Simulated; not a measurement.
# Ta4S8Al, a composed functional: a self-consistent calculation at fixed positions

Program: an electronic-structure code (development build), plane waves with its own PAW datasets. The cell is a known structure type with other elements put in, at an estimated volume, with no exact symmetry. It was generated, and needn't be a real material.

## Input

Lengths are in Å, energies in eV and positions fractional. Keys for the starting density, mixing and convergence are left out.

```yaml
crystal:
  lattice:
    - [6.63292984, 0.05755755, 0.1228108]
    - [3.32892713, 6.11689538, -0.18842952]
    - [3.39619091, 1.80744029, 5.72520665]
  atoms:
    - { symbol: Ta, position: [0.402949, 0.406334, 0.393809] }
    - { symbol: S, position: [0.637877, 0.638169, 0.61967] }
    - { symbol: S, position: [0.640142, 0.637282, 0.097731] }
    - { symbol: S, position: [0.081415, 0.655173, 0.65506] }
    - { symbol: S, position: [0.635839, 0.111255, 0.638352] }
    - { symbol: Al, position: [0.998372, 0.985739, 0.009924] }
    - { symbol: S, position: [0.138185, 0.146642, 0.597392] }
    - { symbol: S, position: [0.601817, 0.146174, 0.144042] }
    - { symbol: S, position: [0.155958, 0.599734, 0.138231] }
    - { symbol: S, position: [0.134977, 0.136553, 0.134269] }
    - { symbol: Ta, position: [0.404737, 0.395361, 0.812841] }
    - { symbol: Ta, position: [0.824295, 0.401201, 0.399508] }
    - { symbol: Ta, position: [0.409709, 0.810479, 0.397923] }
kpoints:
  mp_grid: { grid: [4, 3, 3], shift: [0.0, 0.0, 0.5] }
magnetization:
  spin_polarized: false
scf:
  occupations: { method: fermi_dirac }
  lower_state_search: "off"
hamiltonian:
  pseudopotentials: { kind: paw }
  xc: { exchange: r2scan, correlation: pbe }
basis:
  ecutwfc: 500
```

## Result

- Free energy: -47571.3062 eV per cell, -3659.3312 eV per atom (its zero depends on the PAW datasets)
- Energy extrapolated to zero smearing: -47571.2387 eV per cell
- Valence electrons: 103
- k-points at the start of the run: 19
- Spin: not polarised

Electrons near each atom are the smooth valence density's integral over a sphere (radii in Å: Ta 1.40, S 1.32, Al 1.40). The spheres may overlap, only waves up to 11 Å⁻¹ are summed, and the values aren't ionic charges.

| Atom | Electrons |
|---|---|
| Ta 1 | 11.55 |
| S 2 | 5.94 |
| S 3 | 5.70 |
| S 4 | 5.59 |
| S 5 | 5.74 |
| Al 6 | 2.43 |
| S 7 | 5.58 |
| S 8 | 5.66 |
| S 9 | 5.64 |
| S 10 | 5.58 |
| Ta 11 | 11.55 |
| Ta 12 | 11.67 |
| Ta 13 | 11.55 |

Long-wave Fourier components of the smooth valence density, as its integral over the cell times exp(-iG·r), in electrons:

| h k l | d, Å | Re | Im |
|---|---|---|---|
| 0 1 0 | 5.883 | -20.3 | -8.80 |
| 0 0 1 | 5.729 | -19.5 | -9.45 |
| 1 1 1 | 5.518 | -18.0 | 10.9 |
| 1 0 0 | 5.376 | -19.3 | -7.58 |
| 1 0 1 | 4.961 | 7.74 | -0.66 |
| 1 1 0 | 4.865 | 8.15 | -0.56 |
| 0 1 1 | 4.771 | 8.24 | 0.25 |
| 0 1 -1 | 3.657 | 3.45 | -0.82 |
| 1 2 1 | 3.474 | 3.00 | -1.28 |
| 1 1 2 | 3.443 | 2.63 | -3.72 |
| 1 -1 0 | 3.435 | 3.62 | 0.02 |
| 1 0 -1 | 3.342 | 3.22 | -1.52 |
| 2 1 1 | 3.315 | 2.41 | -1.09 |
| 1 -1 1 | 3.069 | 8.11 | 8.15 |

This state isn't known to be the ground state.
